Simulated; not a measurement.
# Mg6Pt2, r2SCAN: a self-consistent calculation at fixed positions

Program: an electronic-structure code (development build), plane waves with its own PAW datasets. The cell matches entry 1523605 of the Crystallography Open Database, at 1.010 times its volume per atom.

## Input

Lengths are in Å, energies in eV and positions fractional. Keys for the starting density, mixing and convergence are left out.

```yaml
crystal:
  lattice:
    - [4.591931, 0.0, 0.0]
    - [-2.295965, 3.976731, 0.0]
    - [0.0, 0.0, 8.349148]
  atoms:
    - { symbol: Mg, position: [0.0, 0.0, 0.25] }
    - { symbol: Mg, position: [0.0, 0.0, 0.75] }
    - { symbol: Pt, position: [0.3333, 0.6667, 0.25] }
    - { symbol: Pt, position: [0.6666, 0.3333, 0.75] }
    - { symbol: Mg, position: [0.3333, 0.6667, 0.583] }
    - { symbol: Mg, position: [0.6666, 0.3333, 0.083] }
    - { symbol: Mg, position: [0.3333, 0.6667, 0.917] }
    - { symbol: Mg, position: [0.6667, 0.3334, 0.417] }
kpoints:
  mp_grid: { grid: [5, 5, 2], shift: [0.0, 0.0, 0.0] }
magnetization:
  spin_polarized: false
scf:
  occupations: { method: fermi_dirac }
  lower_state_search: "off"
hamiltonian:
  pseudopotentials: { kind: paw }
  xc: r2scan
basis:
  ecutwfc: 500
```

## Result

- Free energy: -36636.8286 eV per cell, -4579.6036 eV per atom (its zero depends on the PAW datasets)
- Energy extrapolated to zero smearing: -36636.7667 eV per cell
- Valence electrons: 96
- k-points at the start of the run: 26
- Spin: not polarised

Electrons near each atom are the smooth valence density's integral over a sphere (radii in Å: Mg 1.40, Pt 1.40). The spheres may overlap, only waves up to 11 Å⁻¹ are summed, and the values aren't ionic charges.

| Atom | Electrons |
|---|---|
| Mg 1 | 9.14 |
| Mg 2 | 9.14 |
| Pt 3 | 17.07 |
| Pt 4 | 17.07 |
| Mg 5 | 9.00 |
| Mg 6 | 9.00 |
| Mg 7 | 9.00 |
| Mg 8 | 9.00 |

Long-wave Fourier components of the smooth valence density, as the integral over the cell of the density times exp(-iG·r), in electrons:

| h k l | d, Å | Re | Im |
|---|---|---|---|
| 0 0 2 | 4.175 | -27.7 | 0.00 |
| 0 1 0 | 3.977 | -13.5 | 0.00 |
| 1 0 0 | 3.977 | -13.5 | -0.01 |
| 1 -1 0 | 3.977 | -13.6 | -0.01 |
| 0 1 1 | 3.590 | 8.69 | 0.00 |
| 0 1 -1 | 3.590 | -8.68 | 0.00 |
| 1 0 1 | 3.590 | -8.69 | -0.01 |
| 1 0 -1 | 3.590 | 8.68 | 0.00 |
| 1 -1 1 | 3.590 | 8.68 | 0.00 |
| 1 -1 -1 | 3.590 | -8.68 | 0.00 |
| 0 1 2 | 2.879 | -10.5 | 0.00 |
| 0 1 -2 | 2.879 | -10.5 | 0.00 |
| 1 0 2 | 2.879 | -10.5 | 0.01 |
| 1 0 -2 | 2.879 | -10.5 | 0.00 |

This state isn't known to be the ground state.
